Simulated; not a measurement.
# F12SbRbIrBa, RPBE: a self-consistent calculation at fixed positions

Program: an electronic-structure code (development build), plane waves with its own PAW datasets. The cell is a stack of two films. It was generated, and needn't be a real material.

## Input

Lengths are in Å, energies in eV and positions fractional. Keys for the starting density, mixing and convergence are left out.

```yaml
crystal:
  lattice:
    - [5.30459, 0.043332, -0.010377]
    - [-0.666855, 4.963297, -0.088888]
    - [-0.021267, -0.186699, 10.333925]
  atoms:
    - { symbol: F, position: [0.294744, 0.275627, 0.441161] }
    - { symbol: F, position: [0.363553, 0.70081, 0.273628] }
    - { symbol: F, position: [0.925461, 0.617686, 0.444593] }
    - { symbol: F, position: [0.841571, 0.509082, 0.163994] }
    - { symbol: F, position: [0.780797, 0.121227, 0.34831] }
    - { symbol: F, position: [0.195685, 0.173909, 0.175408] }
    - { symbol: Sb, position: [0.074558, 0.416817, 0.304325] }
    - { symbol: Rb, position: [0.632705, 0.977702, 0.060624] }
    - { symbol: Ir, position: [0.740296, 0.74864, 0.573968] }
    - { symbol: F, position: [0.98737, 0.113932, 0.540258] }
    - { symbol: F, position: [0.631945, 0.949099, 0.733017] }
    - { symbol: F, position: [0.028006, 0.660182, 0.685439] }
    - { symbol: F, position: [0.488066, 0.414173, 0.604244] }
    - { symbol: F, position: [0.690446, 0.429768, 0.885374] }
    - { symbol: F, position: [0.297244, 0.698006, 0.922416] }
    - { symbol: Ba, position: [0.128956, 0.15767, 0.807677] }
kpoints:
  mp_grid: { grid: [4, 4, 2], shift: [0.5, 0.5, 0.5] }
magnetization:
  spin_polarized: false
scf:
  occupations: { method: fermi_dirac }
  lower_state_search: "off"
hamiltonian:
  pseudopotentials: { kind: paw }
  xc: rpbe
basis:
  ecutwfc: 420
```

## Result

- Free energy: -37398.9923 eV per cell, -2337.4370 eV per atom (its zero depends on the PAW datasets)
- Energy extrapolated to zero smearing: -37398.8609 eV per cell
- Valence electrons: 135
- k-points at the start of the run: 16
- Spin: not polarised

Electrons near each atom are the smooth valence density's integral over a sphere (radii in Å: F 0.96, Sb 1.40, Rb 1.40, Ir 1.40, Ba 1.40). The spheres may overlap, only waves up to 11 Å⁻¹ are summed, and the values aren't ionic charges.

| Atom | Electrons |
|---|---|
| F 1 | 6.66 |
| F 2 | 6.67 |
| F 3 | 6.89 |
| F 4 | 6.67 |
| F 5 | 6.66 |
| F 6 | 6.72 |
| Sb 7 | 13.49 |
| Rb 8 | 7.49 |
| Ir 9 | 16.03 |
| F 10 | 6.65 |
| F 11 | 6.67 |
| F 12 | 6.64 |
| F 13 | 6.63 |
| F 14 | 6.59 |
| F 15 | 6.63 |
| Ba 16 | 7.28 |

Long-wave Fourier components of the smooth valence density, as its integral over the cell times exp(-iG·r), in electrons:

| h k l | d, Å | Re | Im |
|---|---|---|---|
| 0 0 1 | 10.329 | -23.6 | -3.10 |
| 1 0 0 | 5.263 | 14.0 | 9.63 |
| 0 0 2 | 5.164 | -5.53 | -1.69 |
| 0 1 0 | 4.966 | -12.8 | 0.80 |
| 1 0 -1 | 4.706 | -1.63 | 2.46 |
| 1 0 1 | 4.673 | -23.8 | -18.8 |
| 0 1 -1 | 4.540 | 19.3 | -10.2 |
| 0 1 1 | 4.414 | -9.22 | 6.83 |
| 1 -1 0 | 3.861 | 6.08 | 12.5 |
| 1 0 -2 | 3.702 | -20.4 | 6.85 |
| 1 0 2 | 3.670 | 7.56 | 15.0 |
| 0 1 -2 | 3.646 | -8.76 | 12.3 |
| 1 -1 1 | 3.643 | -9.00 | 10.5 |
| 1 -1 -1 | 3.591 | -32.1 | -14.6 |

This state isn't known to be the ground state.
